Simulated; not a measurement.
# Ru2F2Cd2Te6, PBE: a self-consistent calculation at fixed positions

Program: an electronic-structure code (development build), plane waves with its own PAW datasets. The cell is a known structure type with other elements put in, then strained and with its atoms displaced. It was generated, and needn't be a real material.

## Input

Lengths are in Å, energies in eV and positions fractional. Keys for the starting density, mixing and convergence are left out.

```yaml
crystal:
  lattice:
    - [4.086927, 0.041803, 0.013013]
    - [1.964724, -7.567047, -0.064835]
    - [-0.034133, -0.099348, -10.762191]
  atoms:
    - { symbol: Ru, position: [0.216217, 0.453049, 0.747275] }
    - { symbol: Ru, position: [0.71103, 0.497676, 0.217989] }
    - { symbol: F, position: [0.926742, 0.040024, 0.486075] }
    - { symbol: F, position: [0.994932, 0.981851, 0.99424] }
    - { symbol: Cd, position: [0.353103, 0.082491, 0.262631] }
    - { symbol: Cd, position: [0.488474, 0.940629, 0.720961] }
    - { symbol: Te, position: [0.15695, 0.846958, 0.248847] }
    - { symbol: Te, position: [0.933325, 0.139777, 0.730886] }
    - { symbol: Te, position: [0.392072, 0.217371, 0.45681] }
    - { symbol: Te, position: [0.610336, 0.768099, 0.929413] }
    - { symbol: Te, position: [0.651187, 0.753409, 0.551387] }
    - { symbol: Te, position: [0.311477, 0.241428, 0.054853] }
kpoints:
  mp_grid: { grid: [5, 3, 2], shift: [0.0, 0.5, 0.5] }
magnetization:
  spin_polarized: false
scf:
  occupations: { method: fermi_dirac }
  lower_state_search: "off"
hamiltonian:
  pseudopotentials: { kind: paw }
  xc: pbe
basis:
  ecutwfc: 420
```

## Result

- Free energy: -71745.2005 eV per cell, -5978.7667 eV per atom (its zero depends on the PAW datasets)
- Energy extrapolated to zero smearing: -71744.9033 eV per cell
- Valence electrons: 182
- k-points at the start of the run: 15
- Spin: not polarised

Electrons near each atom are the smooth valence density's integral over a sphere (radii in Å: Ru 1.40, F 0.96, Cd 1.40, Te 1.40). The spheres may overlap, only waves up to 11 Å⁻¹ are summed, and the values aren't ionic charges.

| Atom | Electrons |
|---|---|
| Ru 1 | 14.44 |
| Ru 2 | 14.42 |
| F 3 | 6.63 |
| F 4 | 6.58 |
| Cd 5 | 19.48 |
| Cd 6 | 19.34 |
| Te 7 | 14.27 |
| Te 8 | 14.15 |
| Te 9 | 14.02 |
| Te 10 | 13.86 |
| Te 11 | 14.07 |
| Te 12 | 13.93 |

Long-wave Fourier components of the smooth valence density, as its integral over the cell times exp(-iG·r), in electrons:

| h k l | d, Å | Re | Im |
|---|---|---|---|
| 0 0 1 | 10.761 | -4.90 | 1.72 |
| 0 1 0 | 7.586 | 41.1 | -6.77 |
| 0 1 1 | 6.255 | -16.7 | 4.05 |
| 0 1 -1 | 6.147 | -0.23 | 1.04 |
| 0 0 2 | 5.380 | -31.9 | -10.2 |
| 0 1 2 | 4.427 | -5.79 | 5.78 |
| 0 1 -2 | 4.351 | -1.25 | -1.07 |
| 1 0 0 | 3.966 | -25.6 | -16.8 |
| 1 1 0 | 3.925 | -34.5 | -20.5 |
| 0 2 0 | 3.793 | 2.10 | -0.63 |
| 1 0 -1 | 3.734 | 19.0 | -5.61 |
| 1 0 1 | 3.708 | -8.54 | -3.44 |
| 1 1 -1 | 3.689 | 10.2 | 5.22 |
| 1 1 1 | 3.687 | -3.87 | -14.6 |

This state isn't known to be the ground state.
